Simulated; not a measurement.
# Si4Tl4Ca3, PBE: a self-consistent calculation at fixed positions

Program: an electronic-structure code (development build), plane waves with its own PAW datasets. The cell is a known structure type with other elements put in, then strained and with its atoms displaced. It was generated, and needn't be a real material.

## Input

Lengths are in Å, energies in eV and positions fractional. Keys for the starting density, mixing and convergence are left out.

```yaml
crystal:
  lattice:
    - [-3.926115, 4.053655, 4.029561]
    - [4.182622, -4.00803, 4.240443]
    - [3.893737, 3.975651, -3.983936]
  atoms:
    - { symbol: Si, position: [0.634413, 0.642574, 0.644521] }
    - { symbol: Si, position: [0.367109, 0.990831, 0.998727] }
    - { symbol: Si, position: [0.997663, 0.000318, 0.364884] }
    - { symbol: Si, position: [0.99245, 0.358548, 0.996179] }
    - { symbol: Tl, position: [0.253831, 0.275979, 0.283781] }
    - { symbol: Tl, position: [0.71808, 0.997845, 0.990252] }
    - { symbol: Tl, position: [0.009789, 0.989292, 0.722414] }
    - { symbol: Tl, position: [0.019444, 0.722557, 0.000747] }
    - { symbol: Ca, position: [0.990684, 0.51117, 0.484088] }
    - { symbol: Ca, position: [0.492067, 0.002205, 0.49109] }
    - { symbol: Ca, position: [0.501915, 0.51328, 0.019608] }
kpoints:
  mp_grid: { grid: [3, 3, 3], shift: [0.0, 0.0, 0.0] }
magnetization:
  spin_polarized: false
scf:
  occupations: { method: fermi_dirac }
  lower_state_search: "off"
hamiltonian:
  pseudopotentials: { kind: paw }
  xc: pbe
basis:
  ecutwfc: 420
```

## Result

- Free energy: -53766.1222 eV per cell, -4887.8293 eV per atom (its zero depends on the PAW datasets)
- Energy extrapolated to zero smearing: -53766.0237 eV per cell
- Valence electrons: 98
- k-points at the start of the run: 14
- Spin: not polarised

Electrons near each atom are the smooth valence density's integral over a sphere (radii in Å: Si 1.40, Tl 1.40, Ca 1.40). The spheres may overlap, only waves up to 11 Å⁻¹ are summed, and the values aren't ionic charges.

| Atom | Electrons |
|---|---|
| Si 1 | 3.30 |
| Si 2 | 3.43 |
| Si 3 | 3.42 |
| Si 4 | 3.35 |
| Tl 5 | 11.58 |
| Tl 6 | 11.64 |
| Tl 7 | 11.61 |
| Tl 8 | 11.58 |
| Ca 9 | 8.39 |
| Ca 10 | 8.37 |
| Ca 11 | 8.34 |

Long-wave Fourier components of the smooth valence density, as its integral over the cell times exp(-iG·r), in electrons:

| h k l | d, Å | Re | Im |
|---|---|---|---|
| 0 1 0 | 5.959 | 12.1 | 2.20 |
| 1 0 0 | 5.790 | 12.8 | -1.82 |
| 0 1 -1 | 5.723 | 12.2 | -1.07 |
| 1 -1 0 | 5.714 | 9.84 | -0.28 |
| 0 0 1 | 5.665 | 11.2 | -1.39 |
| 1 0 -1 | 5.596 | 10.9 | 0.58 |
| 1 1 -1 | 4.129 | 12.1 | -0.91 |
| 1 -1 -1 | 4.032 | 5.58 | 1.71 |
| 1 -1 1 | 4.014 | 8.79 | 2.21 |
| 1 1 0 | 3.423 | -8.80 | 12.4 |
| 0 2 -1 | 3.406 | -7.48 | -12.8 |
| 1 -2 0 | 3.376 | -9.90 | 13.2 |
| 0 1 1 | 3.369 | -9.39 | 16.1 |
| 1 0 1 | 3.333 | -9.42 | 12.9 |

This state isn't known to be the ground state.
